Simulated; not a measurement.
# Sn4, a composed functional: a self-consistent calculation at fixed positions

Program: an electronic-structure code (development build), plane waves with its own PAW datasets. The cell is a known structure type with other elements put in, at an estimated volume. It was generated, and needn't be a real material.

## Input

Lengths are in Å, energies in eV and positions fractional. Keys for the starting density, mixing and convergence are left out.

```yaml
crystal:
  lattice:
    - [3.104721, 2.11428, 0.0]
    - [3.104721, -2.11428, 0.0]
    - [0.0, 0.0, -8.188723]
  atoms:
    - { symbol: Sn, position: [0.1381, 0.8619, 0.8891] }
    - { symbol: Sn, position: [0.3619, 0.6381, 0.3891] }
    - { symbol: Sn, position: [0.8619, 0.1381, 0.1109] }
    - { symbol: Sn, position: [0.6381, 0.3619, 0.6109] }
kpoints:
  mp_grid: { grid: [3, 3, 1], shift: [0, 0, 0] }
magnetization:
  spin_polarized: false
scf:
  occupations: { method: fermi_dirac }
hamiltonian:
  pseudopotentials: { kind: paw }
  xc:
    exchange: pbe
    correlation: pbe
    exx: { coeff: 0.157, omega: 0.294 }
basis:
  ecutwfc: 420
```

## Result

The hybrid ran on the mesh above. Its free energy and density were then corrected to a 5×5×3 mesh, by adding the change that a PBE run showed between the two meshes.

- Free energy: -24099.6396 eV per cell, -6024.9099 eV per atom (its zero depends on the PAW datasets)
- Valence electrons: 56
- k-points at the start of the run: 4
- Spin: not polarised

Electrons near each atom are the smooth valence density's integral over a sphere (radii in Å: Sn 1.40). The spheres may overlap, only waves up to 11 Å⁻¹ are summed, and the values aren't ionic charges.

| Atom | Electrons |
|---|---|
| Sn 1 | 12.57 |
| Sn 2 | 12.57 |
| Sn 3 | 12.57 |
| Sn 4 | 12.57 |

Long-wave Fourier components of the smooth valence density, as its integral over the cell times exp(-iG·r), in electrons:

| h k l | d, Å | Re | Im |
|---|---|---|---|
| 0 0 2 | 4.094 | 7.11 | 0.00 |
| 0 1 1 | 3.215 | 17.1 | 0.00 |
| 0 1 -1 | 3.215 | 17.1 | 0.00 |
| 1 0 1 | 3.215 | 17.1 | 0.00 |
| 1 0 -1 | 3.215 | 17.1 | 0.00 |
| 1 1 0 | 3.105 | 33.6 | 0.00 |
| 0 1 2 | 2.658 | -21.7 | 0.00 |
| 0 1 -2 | 2.658 | 21.7 | 0.00 |
| 1 0 2 | 2.658 | 21.7 | 0.00 |
| 1 0 -2 | 2.658 | -21.7 | 0.00 |
| 1 1 2 | 2.474 | 4.78 | 0.00 |
| 1 1 -2 | 2.474 | 4.78 | 0.00 |
| 0 1 3 | 2.151 | -7.08 | 0.00 |
| 0 1 -3 | 2.151 | -7.08 | 0.00 |

This state isn't known to be the ground state.
